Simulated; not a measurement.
# Mo4S8AlSe, r2SCAN: a self-consistent calculation at fixed positions

Program: an electronic-structure code (development build), plane waves with its own PAW datasets. The cell is a crystal's, with a point defect. It was generated, and needn't be a real material.

## Input

Lengths are in Å, energies in eV and positions fractional. Keys for the starting density, mixing and convergence are left out.

```yaml
crystal:
  lattice:
    - [6.892097, -0.02129, 0.012326]
    - [3.388503, 6.02166, 0.039851]
    - [3.410999, 2.016821, 5.629015]
  atoms:
    - { symbol: Mo, position: [0.394603, 0.406771, 0.39571] }
    - { symbol: S, position: [0.633206, 0.648627, 0.635726] }
    - { symbol: S, position: [0.643408, 0.648111, 0.095818] }
    - { symbol: S, position: [0.095536, 0.633091, 0.639875] }
    - { symbol: S, position: [0.65143, 0.099669, 0.639054] }
    - { symbol: Al, position: [0.00122, 0.99697, 0.995946] }
    - { symbol: S, position: [0.151106, 0.141471, 0.616777] }
    - { symbol: S, position: [0.59648, 0.15221, 0.145547] }
    - { symbol: S, position: [0.149668, 0.609902, 0.144767] }
    - { symbol: S, position: [0.139971, 0.122985, 0.142305] }
    - { symbol: Mo, position: [0.396385, 0.39986, 0.816012] }
    - { symbol: Mo, position: [0.818549, 0.389438, 0.392975] }
    - { symbol: Mo, position: [0.401589, 0.819569, 0.39828] }
    - { symbol: Se, position: [0.756735, 0.377221, 0.939962] }
kpoints:
  mp_grid: { grid: [3, 3, 3], shift: [0.0, 0.0, 0.5] }
magnetization:
  spin_polarized: false
scf:
  occupations: { method: fermi_dirac }
  lower_state_search: "off"
hamiltonian:
  pseudopotentials: { kind: paw }
  xc: r2scan
total_charge: -2
basis:
  ecutwfc: 500
```

## Result

- Free energy: -33112.5721 eV per cell, -2365.1837 eV per atom (its zero depends on the PAW datasets)
- Energy extrapolated to zero smearing: -33112.4709 eV per cell
- Valence electrons: 125
- k-points at the start of the run: 14
- Spin: not polarised

Electrons near each atom are the smooth valence density's integral over a sphere (radii in Å: Mo 1.40, S 1.32, Al 1.40, Se 1.40). The spheres may overlap, only waves up to 11 Å⁻¹ are summed, and the values aren't ionic charges.

| Atom | Electrons |
|---|---|
| Mo 1 | 13.10 |
| S 2 | 5.83 |
| S 3 | 5.86 |
| S 4 | 5.64 |
| S 5 | 5.67 |
| Al 6 | 2.98 |
| S 7 | 5.65 |
| S 8 | 6.25 |
| S 9 | 5.63 |
| S 10 | 5.60 |
| Mo 11 | 12.95 |
| Mo 12 | 12.94 |
| Mo 13 | 13.01 |
| Se 14 | 16.32 |

Long-wave Fourier components of the smooth valence density, as its integral over the cell times exp(-iG·r), in electrons:

| h k l | d, Å | Re | Im |
|---|---|---|---|
| 1 0 0 | 5.675 | -20.9 | 3.44 |
| 0 1 0 | 5.663 | -30.9 | -19.4 |
| 1 1 1 | 5.617 | -7.23 | 3.23 |
| 0 0 1 | 5.612 | -8.17 | -5.11 |
| 0 1 1 | 4.923 | 3.06 | -12.3 |
| 1 0 1 | 4.883 | 4.42 | 12.9 |
| 1 1 0 | 4.852 | 18.2 | -10.3 |
| 1 -1 0 | 3.493 | -5.29 | -6.77 |
| 1 0 -1 | 3.457 | 8.29 | 10.4 |
| 1 2 1 | 3.454 | -8.13 | -2.40 |
| 2 1 1 | 3.446 | 8.90 | 6.42 |
| 1 1 2 | 3.442 | 14.9 | -0.94 |
| 0 1 -1 | 3.438 | -7.60 | -4.60 |
| 1 -1 -1 | 2.976 | -1.35 | -16.2 |

This state isn't known to be the ground state.
